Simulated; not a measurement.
# ScNi4Sn, PBE: a self-consistent calculation at fixed positions

Program: an electronic-structure code (development build), plane waves with its own PAW datasets. The cell is strained, with displaced atoms. It was generated, and needn't be a real material.

## Input

Lengths are in Å, energies in eV and positions fractional. Keys for the starting density, mixing and convergence are left out.

```yaml
crystal:
  lattice:
    - [0.000357, 3.341038, 3.354661]
    - [3.361799, -0.004938, 3.359956]
    - [3.358498, 3.343033, -0.001637]
  atoms:
    - { symbol: Sc, position: [0.00273, 0.020433, 0.98956] }
    - { symbol: Ni, position: [0.625393, 0.625818, 0.627542] }
    - { symbol: Ni, position: [0.10059, 0.63916, 0.622214] }
    - { symbol: Ni, position: [0.607992, 0.62977, 0.137324] }
    - { symbol: Ni, position: [0.621754, 0.147971, 0.611729] }
    - { symbol: Sn, position: [0.234268, 0.276992, 0.251129] }
kpoints:
  mp_grid: { grid: [5, 5, 5], shift: [0.0, 0.5, 0.5] }
magnetization:
  spin_polarized: false
scf:
  occupations: { method: fermi_dirac }
  lower_state_search: "off"
hamiltonian:
  pseudopotentials: { kind: paw }
  xc: pbe
basis:
  ecutwfc: 420
```

## Result

- Free energy: -31520.9201 eV per cell, -5253.4867 eV per atom (its zero depends on the PAW datasets)
- Energy extrapolated to zero smearing: -31520.8375 eV per cell
- Valence electrons: 97
- k-points at the start of the run: 63
- Spin: not polarised

Electrons near each atom are the smooth valence density's integral over a sphere (radii in Å: Sc 1.40, Ni 1.38, Sn 1.40). The spheres may overlap, only waves up to 11 Å⁻¹ are summed, and the values aren't ionic charges.

| Atom | Electrons |
|---|---|
| Sc 1 | 9.83 |
| Ni 2 | 18.07 |
| Ni 3 | 18.08 |
| Ni 4 | 18.06 |
| Ni 5 | 18.07 |
| Sn 6 | 12.48 |

Long-wave Fourier components of the smooth valence density, as its integral over the cell times exp(-iG·r), in electrons:

| h k l | d, Å | Re | Im |
|---|---|---|---|
| 0 1 0 | 3.878 | -15.7 | 10.6 |
| 0 0 1 | 3.873 | -15.5 | 10.3 |
| 1 1 1 | 3.871 | -12.2 | -12.9 |
| 1 0 0 | 3.870 | -12.5 | 11.8 |
| 0 1 1 | 3.360 | -0.76 | 1.06 |
| 1 1 0 | 3.358 | -0.18 | -0.49 |
| 1 0 1 | 3.345 | -3.59 | -0.62 |
| 1 2 1 | 2.377 | 11.4 | -0.53 |
| 1 0 -1 | 2.374 | 11.7 | -4.12 |
| 0 1 -1 | 2.372 | 11.5 | -1.02 |
| 1 -1 0 | 2.371 | 11.6 | -0.89 |
| 1 1 2 | 2.369 | 11.4 | 2.47 |
| 2 1 1 | 2.367 | 11.7 | -1.79 |
| 0 2 1 | 2.027 | 22.5 | 17.1 |

This state isn't known to be the ground state.
